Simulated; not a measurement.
# Lu2P2O8, LDA: a self-consistent calculation at fixed positions

Program: an electronic-structure code (development build), plane waves with its own PAW datasets. The cell matches entry 9011136 of the Crystallography Open Database, at 0.977 times its volume per atom.

## Input

Lengths are in Å, energies in eV and positions fractional. Keys for the starting density, mixing and convergence are left out.

```yaml
crystal:
  lattice:
    - [-3.36928063, 3.36928063, 2.95407335]
    - [3.36928063, -3.36928063, 2.95407335]
    - [3.36928063, 3.36928063, -2.95407335]
  atoms:
    - { symbol: Lu, position: [0.875, 0.125, 0.75] }
    - { symbol: Lu, position: [0.125, 0.875, 0.25] }
    - { symbol: P, position: [0.625, 0.375, 0.25] }
    - { symbol: P, position: [0.375, 0.625, 0.75] }
    - { symbol: O, position: [0.6399, 0.2139, 0.426] }
    - { symbol: O, position: [0.2139, 0.2879, 0.574] }
    - { symbol: O, position: [0.2879, 0.2139, 0.074] }
    - { symbol: O, position: [0.2139, 0.6399, 0.926] }
    - { symbol: O, position: [0.3601, 0.7861, 0.574] }
    - { symbol: O, position: [0.7861, 0.3601, 0.074] }
    - { symbol: O, position: [0.7121, 0.7861, 0.926] }
    - { symbol: O, position: [0.7861, 0.7121, 0.426] }
kpoints:
  mp_grid: { grid: [4, 4, 4], shift: [0.5, 0.5, 0.5] }
magnetization:
  spin_polarized: false
scf:
  occupations: { method: fermi_dirac }
  lower_state_search: "off"
hamiltonian:
  pseudopotentials: { kind: paw }
  xc: lda
basis:
  ecutwfc: 420
```

## Result

- Free energy: -34897.0357 eV per cell, -2908.0863 eV per atom (its zero depends on the PAW datasets)
- Energy extrapolated to zero smearing: -34897.0357 eV per cell
- Valence electrons: 108
- k-points at the start of the run: 11
- Spin: not polarised

Electrons near each atom are the smooth valence density's integral over a sphere (radii in Å: Lu 1.40, P 1.39, O 0.95). The spheres may overlap, only waves up to 11 Å⁻¹ are summed, and the values aren't ionic charges.

| Atom | Electrons |
|---|---|
| Lu 1 | 23.09 |
| Lu 2 | 23.09 |
| P 3 | 10.22 |
| P 4 | 10.22 |
| O 5 | 5.94 |
| O 6 | 5.94 |
| O 7 | 5.94 |
| O 8 | 5.94 |
| O 9 | 5.94 |
| O 10 | 5.94 |
| O 11 | 5.94 |
| O 12 | 5.94 |

Long-wave Fourier components of the smooth valence density, as its integral over the cell times exp(-iG·r), in electrons:

| h k l | d, Å | Re | Im |
|---|---|---|---|
| 0 1 0 | 4.442 | 20.4 | 0.00 |
| 0 1 -1 | 4.442 | -20.4 | 0.00 |
| 1 0 0 | 4.442 | 20.4 | 0.00 |
| 1 0 -1 | 4.442 | 20.4 | 0.00 |
| 1 -1 -1 | 3.369 | 48.0 | 0.00 |
| 1 -1 1 | 3.369 | -48.0 | 0.00 |
| 1 0 -2 | 2.684 | -11.6 | 0.00 |
| 1 -2 0 | 2.684 | -11.6 | 0.00 |
| 1 -2 1 | 2.684 | -11.6 | 0.00 |
| 2 -1 0 | 2.684 | -11.6 | 0.00 |
| 2 -1 -1 | 2.684 | 11.6 | 0.00 |
| 0 1 1 | 2.684 | 11.6 | 0.00 |
| 0 1 -2 | 2.684 | -11.6 | 0.00 |
| 1 0 1 | 2.684 | -11.6 | 0.00 |

This state isn't known to be the ground state.
